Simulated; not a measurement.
# Br4, PBE: a self-consistent calculation at fixed positions

Program: an electronic-structure code (development build), plane waves with its own PAW datasets. The cell is a known structure type with other elements put in, then strained and with its atoms displaced. It was generated, and needn't be a real material.

## Input

Lengths are in Å, energies in eV and positions fractional. Keys for the starting density, mixing and convergence are left out.

```yaml
crystal:
  lattice:
    - [3.198462, 2.202026, -0.028345]
    - [3.18858, -2.187074, -0.07491]
    - [0.139191, -0.094975, -8.862925]
  atoms:
    - { symbol: Br, position: [0.188421, 0.865293, 0.898438] }
    - { symbol: Br, position: [0.367166, 0.63759, 0.39413] }
    - { symbol: Br, position: [0.846087, 0.162343, 0.113797] }
    - { symbol: Br, position: [0.638973, 0.358084, 0.616075] }
kpoints:
  mp_grid: { grid: [5, 5, 2], shift: [0.0, 0.5, 0.5] }
magnetization:
  spin_polarized: false
scf:
  occupations: { method: fermi_dirac }
  lower_state_search: "off"
hamiltonian:
  pseudopotentials: { kind: paw }
  xc: pbe
basis:
  ecutwfc: 420
```

## Result

- Free energy: -11132.4014 eV per cell, -2783.1003 eV per atom (its zero depends on the PAW datasets)
- Energy extrapolated to zero smearing: -11132.4010 eV per cell
- Valence electrons: 28
- k-points at the start of the run: 25
- Spin: not polarised

Electrons near each atom are the smooth valence density's integral over a sphere (radii in Å: Br 1.40). The spheres may overlap, only waves up to 11 Å⁻¹ are summed, and the values aren't ionic charges.

| Atom | Electrons |
|---|---|
| Br 1 | 5.94 |
| Br 2 | 6.01 |
| Br 3 | 5.94 |
| Br 4 | 6.01 |

Long-wave Fourier components of the smooth valence density, as its integral over the cell times exp(-iG·r), in electrons:

| h k l | d, Å | Re | Im |
|---|---|---|---|
| 0 0 1 | 8.858 | 0.18 | -0.07 |
| 0 0 2 | 4.429 | 3.63 | -0.26 |
| 1 0 0 | 3.625 | -1.31 | -0.29 |
| 0 1 0 | 3.608 | -0.32 | -0.45 |
| 0 1 1 | 3.384 | 6.30 | -0.09 |
| 1 0 1 | 3.356 | 6.17 | -0.90 |
| 1 0 -1 | 3.354 | 5.27 | 0.16 |
| 0 1 -1 | 3.300 | 6.18 | -0.29 |
| 1 1 0 | 3.192 | 11.8 | -1.18 |
| 1 1 1 | 3.034 | 0.28 | -0.93 |
| 1 1 -1 | 2.973 | -0.40 | -0.67 |
| 0 0 3 | 2.953 | 0.35 | 0.02 |
| 0 1 2 | 2.847 | -7.65 | 0.78 |
| 1 0 2 | 2.806 | 7.64 | -1.10 |

This state isn't known to be the ground state.
